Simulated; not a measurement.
# Se4Mo2, a composed functional: a self-consistent calculation at fixed positions

Program: an electronic-structure code (development build), plane waves with its own PAW datasets. The cell is strained, with displaced atoms. It was generated, and needn't be a real material.

## Input

Lengths are in Å, energies in eV and positions fractional. Keys for the starting density, mixing and convergence are left out.

```yaml
crystal:
  lattice:
    - [1.668797, 2.777802, -0.064733]
    - [-1.725058, 2.810285, 0.028128]
    - [-0.364329, -0.082917, 12.757239]
  atoms:
    - { symbol: Se, position: [0.315214, 0.337389, 0.621989] }
    - { symbol: Se, position: [0.66648, 0.688705, 0.124698] }
    - { symbol: Se, position: [0.32771, 0.347835, 0.872035] }
    - { symbol: Se, position: [0.676075, 0.671537, 0.380363] }
    - { symbol: Mo, position: [0.353654, 0.308988, 0.248242], spin: 2.0 }
    - { symbol: Mo, position: [0.659143, 0.657295, 0.747995], spin: 2.0 }
kpoints:
  mp_grid: { grid: [4, 4, 1], shift: [0, 0, 0] }
magnetization:
  spin_polarized: true
scf:
  occupations: { method: fermi_dirac, width: 0.0765 }
hamiltonian:
  pseudopotentials: { kind: paw }
  xc: { preset: r2scan0, exx: 0.072 }
basis:
  ecutwfc: 500
```

## Result

The hybrid ran on the mesh above. Its free energy and density were then corrected to a 6×6×2 mesh, by adding the change that an r2SCAN run showed between the two meshes.

- Free energy: -31850.1343 eV per cell, -5308.3557 eV per atom (its zero depends on the PAW datasets)
- Valence electrons: 92
- k-points at the start of the run: 10
- Spin: collinear, with every site's spin moment under 0.01 μB

Electrons near each atom are the smooth valence density's integral over a sphere (radii in Å: Se 1.40, Mo 1.40). The spheres may overlap, only waves up to 11 Å⁻¹ are summed, and the values aren't ionic charges.

| Atom | Electrons |
|---|---|
| Se 1 | 15.26 |
| Se 2 | 15.29 |
| Se 3 | 15.31 |
| Se 4 | 15.18 |
| Mo 5 | 12.83 |
| Mo 6 | 12.91 |

Long-wave Fourier components of the smooth valence density, as its integral over the cell times exp(-iG·r), in electrons:

| h k l | d, Å | Re | Im |
|---|---|---|---|
| 0 0 1 | 12.742 | -0.78 | 0.39 |
| 0 0 2 | 6.371 | -23.0 | -0.60 |
| 0 0 3 | 4.247 | -1.89 | -0.95 |
| 0 0 4 | 3.185 | -28.6 | 0.51 |
| 0 1 0 | 2.924 | -27.8 | 0.75 |
| 0 1 1 | 2.876 | 13.4 | -2.91 |
| 1 0 0 | 2.872 | -27.7 | -0.10 |
| 1 0 -1 | 2.835 | -15.0 | -1.00 |
| 0 1 -1 | 2.825 | -12.2 | 3.84 |
| 1 1 0 | 2.793 | -29.6 | 0.65 |
| 1 0 1 | 2.770 | 13.5 | 0.88 |
| 1 1 -1 | 2.737 | 12.4 | -1.02 |
| 1 1 1 | 2.721 | -10.7 | 2.68 |
| 0 1 2 | 2.700 | 6.01 | -0.11 |

This state isn't known to be the ground state.
